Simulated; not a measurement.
# S2KCr, PBE: a self-consistent calculation at fixed positions

Program: an electronic-structure code (development build), plane waves with its own PAW datasets. The cell is strained, with displaced atoms. It was generated, and needn't be a real material.

## Input

Lengths are in Å, energies in eV and positions fractional. Keys for the starting density, mixing and convergence are left out.

```yaml
crystal:
  lattice:
    - [3.645607, 0.026369, 0.036599]
    - [-1.799967, 3.111686, -0.005994]
    - [0.056126, -2.055542, 6.951911]
  atoms:
    - { symbol: S, position: [0.269952, 0.55532, 0.829763] }
    - { symbol: S, position: [0.718593, 0.406279, 0.163253] }
    - { symbol: K, position: [0.492877, 0.019848, 0.503696] }
    - { symbol: Cr, position: [0.978963, 0.016187, 0.995425] }
kpoints:
  mp_grid: { grid: [6, 6, 3], shift: [0.5, 0.5, 0.0] }
magnetization:
  spin_polarized: false
scf:
  occupations: { method: fermi_dirac }
  lower_state_search: "off"
hamiltonian:
  pseudopotentials: { kind: paw }
  xc: pbe
basis:
  ecutwfc: 420
```

## Result

- Free energy: -6722.0073 eV per cell, -1680.5018 eV per atom (its zero depends on the PAW datasets)
- Energy extrapolated to zero smearing: -6721.9081 eV per cell
- Valence electrons: 35
- k-points at the start of the run: 54
- Spin: not polarised

Electrons near each atom are the smooth valence density's integral over a sphere (radii in Å: S 1.32, K 1.40, Cr 1.40). The spheres may overlap, only waves up to 11 Å⁻¹ are summed, and the values aren't ionic charges.

| Atom | Electrons |
|---|---|
| S 1 | 5.45 |
| S 2 | 5.46 |
| K 3 | 7.89 |
| Cr 4 | 13.59 |

Long-wave Fourier components of the smooth valence density, as its integral over the cell times exp(-iG·r), in electrons:

| h k l | d, Å | Re | Im |
|---|---|---|---|
| 0 0 1 | 6.959 | 10.2 | 0.67 |
| 0 0 2 | 3.479 | 12.4 | 0.17 |
| 1 0 0 | 3.143 | 3.39 | 1.00 |
| 1 -1 0 | 3.088 | 2.49 | 1.52 |
| 0 1 -1 | 3.087 | 4.02 | -0.75 |
| 1 0 -1 | 3.014 | 9.39 | 1.26 |
| 1 -1 1 | 3.008 | 8.84 | 3.56 |
| 0 1 0 | 3.000 | 9.62 | -2.19 |
| 1 0 1 | 2.735 | 16.7 | 1.71 |
| 0 1 -2 | 2.672 | 16.5 | -1.47 |
| 1 -1 -1 | 2.668 | 15.7 | 2.33 |
| 1 -1 2 | 2.520 | 1.27 | 2.00 |
| 0 1 1 | 2.511 | 1.07 | -0.46 |
| 1 0 -2 | 2.498 | 1.26 | 0.28 |

This state isn't known to be the ground state.
